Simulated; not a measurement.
# Cs4Sn2As4, a composed functional: a self-consistent calculation at fixed positions

Program: an electronic-structure code (development build), plane waves with its own PAW datasets. The cell is strained, with displaced atoms. It was generated, and needn't be a real material.

## Input

Lengths are in Å, energies in eV and positions fractional. Keys for the starting density, mixing and convergence are left out.

```yaml
crystal:
  lattice:
    - [0.004447, -0.182024, 6.753087]
    - [7.108486, -3.785381, 3.482453]
    - [7.133427, 3.841082, -3.473078]
  atoms:
    - { symbol: Cs, position: [0.371436, 0.977259, 0.718797] }
    - { symbol: Cs, position: [0.650404, 0.986254, 0.307451] }
    - { symbol: Cs, position: [0.189358, 0.672947, 0.030457] }
    - { symbol: Cs, position: [0.850572, 0.286397, 0.003813] }
    - { symbol: Sn, position: [0.24582, 0.507693, 0.480534] }
    - { symbol: Sn, position: [0.755608, 0.497366, 0.487789] }
    - { symbol: As, position: [0.350435, 0.789846, 0.424768] }
    - { symbol: As, position: [0.633788, 0.265719, 0.570361] }
    - { symbol: As, position: [0.235902, 0.358367, 0.798967] }
    - { symbol: As, position: [0.808631, 0.580265, 0.234372] }
kpoints:
  mp_grid: { grid: [2, 2, 2], shift: [0, 0, 0] }
magnetization:
  spin_polarized: false
scf:
  occupations: { method: fermi_dirac }
hamiltonian:
  pseudopotentials: { kind: paw }
  xc:
    exchange: pbe
    correlation: pbe
    exx: { coeff: 0.23, omega: 0.286 }
basis:
  ecutwfc: 420
```

## Result

The hybrid ran on the mesh above. Its free energy and density were then corrected to a 4×3×3 mesh, by adding the change that a PBE run showed between the two meshes.

- Free energy: -54187.8904 eV per cell, -5418.7890 eV per atom (its zero depends on the PAW datasets)
- Valence electrons: 124
- k-points at the start of the run: 8
- Spin: not polarised

Electrons near each atom are the smooth valence density's integral over a sphere (radii in Å: Cs 1.40, Sn 1.40, As 1.40). The spheres may overlap, only waves up to 11 Å⁻¹ are summed, and the values aren't ionic charges.

| Atom | Electrons |
|---|---|
| Cs 1 | 6.71 |
| Cs 2 | 6.71 |
| Cs 3 | 6.71 |
| Cs 4 | 6.71 |
| Sn 5 | 12.60 |
| Sn 6 | 12.54 |
| As 7 | 14.09 |
| As 8 | 14.51 |
| As 9 | 14.05 |
| As 10 | 14.34 |

Long-wave Fourier components of the smooth valence density, as its integral over the cell times exp(-iG·r), in electrons:

| h k l | d, Å | Re | Im |
|---|---|---|---|
| 0 1 1 | 7.121 | 40.1 | 1.24 |
| 0 0 1 | 6.613 | -33.6 | -4.51 |
| 0 1 0 | 6.570 | -34.1 | -3.09 |
| 1 1 0 | 6.100 | -1.62 | -4.00 |
| 1 0 -1 | 6.093 | -0.28 | 1.53 |
| 1 1 -1 | 5.136 | 1.45 | 2.98 |
| 1 0 0 | 4.867 | -11.5 | -1.83 |
| 1 0 -2 | 4.174 | -23.6 | 0.10 |
| 1 2 0 | 4.157 | 25.1 | -1.50 |
| 1 1 1 | 4.030 | -24.9 | 2.37 |
| 0 1 2 | 4.016 | -23.6 | -0.98 |
| 1 -1 -1 | 4.006 | 20.6 | -0.95 |
| 0 2 1 | 3.987 | -29.7 | -16.3 |
| 1 2 1 | 3.885 | -4.22 | 3.37 |

This state isn't known to be the ground state.
